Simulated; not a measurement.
# Sr2PdO3, a composed functional: a self-consistent calculation at fixed positions

Program: an electronic-structure code (development build), plane waves with its own PAW datasets. The cell is strained, with displaced atoms. It was generated, and needn't be a real material.

## Input

Lengths are in Å, energies in eV and positions fractional. Keys for the starting density, mixing and convergence are left out.

```yaml
crystal:
  lattice:
    - [-0.044216, 3.377766, 0.064991]
    - [3.868877, -0.049531, -0.085051]
    - [2.049869, 1.546386, -6.46728]
  atoms:
    - { symbol: Sr, position: [0.395202, 0.385123, 0.267839] }
    - { symbol: Sr, position: [0.64695, 0.627208, 0.719897] }
    - { symbol: Pd, position: [0.030287, 0.028258, 0.007173], spin: 1.0 }
    - { symbol: O, position: [0.01201, 0.508246, 0.989244] }
    - { symbol: O, position: [0.162886, 0.179586, 0.675027] }
    - { symbol: O, position: [0.833059, 0.82727, 0.306097] }
kpoints:
  mp_grid: { grid: [3, 3, 2], shift: [0, 0, 0] }
magnetization:
  spin_polarized: true
scf:
  occupations: { method: fermi_dirac }
hamiltonian:
  pseudopotentials: { kind: paw }
  xc: { exchange: pbe, correlation: pbe, exx: { coeff: 0.253 } }
basis:
  ecutwfc: 420
```

## Result

The hybrid ran on the mesh above. Its free energy and density were then corrected to a 6×5×3 mesh, by adding the change that a PBE run showed between the two meshes.

- Free energy: -15774.0083 eV per cell, -2629.0014 eV per atom (its zero depends on the PAW datasets)
- Valence electrons: 56
- k-points at the start of the run: 10
- Spin: collinear, with every site's spin moment under 0.01 μB

Electrons near each atom are the smooth valence density's integral over a sphere (radii in Å: Sr 1.40, Pd 1.40, O 0.95). The spheres may overlap, only waves up to 11 Å⁻¹ are summed, and the values aren't ionic charges.

| Atom | Electrons |
|---|---|
| Sr 1 | 8.22 |
| Sr 2 | 8.20 |
| Pd 3 | 18.01 |
| O 4 | 5.89 |
| O 5 | 5.66 |
| O 6 | 5.73 |

Long-wave Fourier components of the smooth valence density, as the integral over the cell of the density times exp(-iG·r), in electrons:

| h k l | d, Å | Re | Im |
|---|---|---|---|
| 0 0 1 | 6.449 | 14.8 | -0.67 |
| 0 1 1 | 3.747 | 7.84 | -2.78 |
| 0 1 0 | 3.660 | 4.19 | -1.86 |
| 1 0 0 | 3.295 | 14.5 | -1.68 |
| 1 0 1 | 3.236 | 16.0 | -1.88 |
| 0 0 2 | 3.225 | 0.64 | -2.02 |
| 0 1 2 | 2.937 | 6.03 | -3.95 |
| 0 1 -1 | 2.816 | 4.70 | -0.76 |
| 1 0 -1 | 2.703 | 12.7 | -2.87 |
| 1 0 2 | 2.609 | 12.7 | -3.99 |
| 1 -1 0 | 2.574 | 21.6 | -0.48 |
| 1 1 1 | 2.512 | 19.9 | -4.26 |
| 1 -1 -1 | 2.438 | 1.83 | 0.88 |
| 1 -1 1 | 2.346 | 1.15 | -1.00 |

This state isn't known to be the ground state.
